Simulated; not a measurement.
# LiAl2O6Br, r2SCANh: a self-consistent calculation at fixed positions

Program: an electronic-structure code (development build), plane waves with its own PAW datasets. The cell is a known structure type with other elements put in, then strained and with its atoms displaced. It was generated, and needn't be a real material.

## Input

Lengths are in Å, energies in eV and positions fractional. Keys for the starting density, mixing and convergence are left out.

```yaml
crystal:
  lattice:
    - [5.04889, 0.020944, 0.126972]
    - [-2.506307, 4.406362, -0.148313]
    - [0.178175, -0.137449, 7.188728]
  atoms:
    - { symbol: Li, position: [0.998015, 0.974006, 0.966643] }
    - { symbol: Al, position: [0.36287, 0.687593, 0.993749] }
    - { symbol: Al, position: [0.740547, 0.37369, 0.973945] }
    - { symbol: O, position: [0.993208, 0.669861, 0.140924] }
    - { symbol: O, position: [0.298527, 0.312543, 0.132586] }
    - { symbol: O, position: [0.647552, 0.012639, 0.129596] }
    - { symbol: O, position: [0.355081, 0.053713, 0.919179] }
    - { symbol: O, position: [0.635922, 0.63162, 0.860799] }
    - { symbol: O, position: [0.997013, 0.375636, 0.84655] }
    - { symbol: Br, position: [0.989587, 0.003192, 0.516124] }
kpoints:
  mp_grid: { grid: [3, 2, 2], shift: [0, 0, 0] }
magnetization:
  spin_polarized: false
scf:
  occupations: { method: gaussian, width: 0.2125 }
hamiltonian:
  pseudopotentials: { kind: paw }
  xc: r2scanh
basis:
  ecutwfc: 500
```

## Result

The hybrid ran on the mesh above. Its free energy and density were then corrected to a 4×4×3 mesh, by adding the change that an r2SCAN run showed between the two meshes.

- Free energy: -7480.2086 eV per cell, -748.0209 eV per atom (its zero depends on the PAW datasets)
- Valence electrons: 52
- k-points at the start of the run: 8
- Spin: not polarised

Electrons near each atom are the smooth valence density's integral over a sphere (radii in Å: Li 1.40, Al 1.40, O 0.95, Br 1.40). The spheres may overlap, only waves up to 11 Å⁻¹ are summed, and the values aren't ionic charges.

| Atom | Electrons |
|---|---|
| Li 1 | 4.50 |
| Al 2 | 3.52 |
| Al 3 | 4.83 |
| O 4 | 5.56 |
| O 5 | 5.33 |
| O 6 | 5.53 |
| O 7 | 5.57 |
| O 8 | 5.70 |
| O 9 | 5.76 |
| Br 10 | 5.58 |

Long-wave Fourier components of the smooth valence density, as its integral over the cell times exp(-iG·r), in electrons:

| h k l | d, Å | Re | Im |
|---|---|---|---|
| 0 0 1 | 7.178 | 24.2 | 0.66 |
| 0 1 0 | 4.414 | 3.54 | -1.65 |
| 1 0 0 | 4.398 | 5.08 | 0.20 |
| 1 -1 0 | 4.362 | 4.39 | -1.55 |
| 1 -1 1 | 3.835 | -4.24 | -1.25 |
| 0 1 -1 | 3.827 | -2.99 | 2.10 |
| 1 0 1 | 3.792 | -5.65 | -0.77 |
| 1 0 -1 | 3.710 | -2.26 | -1.49 |
| 0 1 1 | 3.697 | -1.57 | -4.08 |
| 1 -1 -1 | 3.628 | -2.24 | -3.96 |
| 0 0 2 | 3.589 | 5.26 | -0.37 |
| 1 -1 2 | 2.860 | 4.17 | -1.56 |
| 0 1 -2 | 2.839 | 7.26 | 2.67 |
| 1 0 2 | 2.815 | -0.06 | -3.04 |

This state isn't known to be the ground state.
